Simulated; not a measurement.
# Sn4Ca2Be4, PBE: a self-consistent calculation at fixed positions

Program: an electronic-structure code (development build), plane waves with its own PAW datasets. The cell is a known structure type with other elements put in, then strained and with its atoms displaced. It was generated, and needn't be a real material.

## Input

Lengths are in Å, energies in eV and positions fractional. Keys for the starting density, mixing and convergence are left out.

```yaml
crystal:
  lattice:
    - [4.268956, -0.036173, 0.010449]
    - [-0.036173, 4.322921, 0.067112]
    - [0.025786, 0.165611, 10.652928]
  atoms:
    - { symbol: Sn, position: [0.255139, 0.286237, 0.375587] }
    - { symbol: Sn, position: [0.70394, 0.72505, 0.636892] }
    - { symbol: Ca, position: [0.205677, 0.253404, 0.78507] }
    - { symbol: Ca, position: [0.716679, 0.764316, 0.263719] }
    - { symbol: Be, position: [0.251013, 0.225239, 0.098282] }
    - { symbol: Be, position: [0.779633, 0.786362, 0.88899] }
    - { symbol: Sn, position: [0.760735, 0.173849, 0.003439] }
    - { symbol: Sn, position: [0.262629, 0.746229, 0.986169] }
    - { symbol: Be, position: [0.767989, 0.22175, 0.481734] }
    - { symbol: Be, position: [0.318587, 0.754667, 0.50304] }
kpoints:
  mp_grid: { grid: [4, 4, 2], shift: [0.0, 0.5, 0.5] }
magnetization:
  spin_polarized: false
scf:
  occupations: { method: fermi_dirac }
  lower_state_search: "off"
hamiltonian:
  pseudopotentials: { kind: paw }
  xc: pbe
basis:
  ecutwfc: 420
```

## Result

- Free energy: -28099.4269 eV per cell, -2809.9427 eV per atom (its zero depends on the PAW datasets)
- Energy extrapolated to zero smearing: -28099.3823 eV per cell
- Valence electrons: 84
- k-points at the start of the run: 16
- Spin: not polarised

Electrons near each atom are the smooth valence density's integral over a sphere (radii in Å: Sn 1.40, Ca 1.40, Be 1.31). The spheres may overlap, only waves up to 11 Å⁻¹ are summed, and the values aren't ionic charges.

| Atom | Electrons |
|---|---|
| Sn 1 | 12.47 |
| Sn 2 | 12.40 |
| Ca 3 | 8.51 |
| Ca 4 | 8.44 |
| Be 5 | 2.01 |
| Be 6 | 2.29 |
| Sn 7 | 12.70 |
| Sn 8 | 12.63 |
| Be 9 | 1.73 |
| Be 10 | 1.85 |

Long-wave Fourier components of the smooth valence density, as its integral over the cell times exp(-iG·r), in electrons:

| h k l | d, Å | Re | Im |
|---|---|---|---|
| 0 0 1 | 10.649 | 8.91 | 1.34 |
| 0 0 2 | 5.324 | 9.52 | 6.74 |
| 0 1 0 | 4.321 | 1.73 | 1.25 |
| 1 0 0 | 4.269 | -3.08 | -0.24 |
| 0 1 1 | 4.048 | 3.65 | -1.07 |
| 1 0 1 | 3.969 | 1.60 | 0.12 |
| 0 1 -1 | 3.961 | 10.5 | -0.19 |
| 1 0 -1 | 3.955 | 4.40 | -2.64 |
| 0 0 3 | 3.550 | 28.2 | 0.95 |
| 0 1 2 | 3.407 | 20.0 | -1.78 |
| 1 0 2 | 3.339 | 18.9 | 0.95 |
| 1 0 -2 | 3.322 | -19.2 | -4.63 |
| 0 1 -2 | 3.305 | -11.9 | -0.33 |
| 1 -1 0 | 3.063 | 11.9 | 11.7 |

This state isn't known to be the ground state.
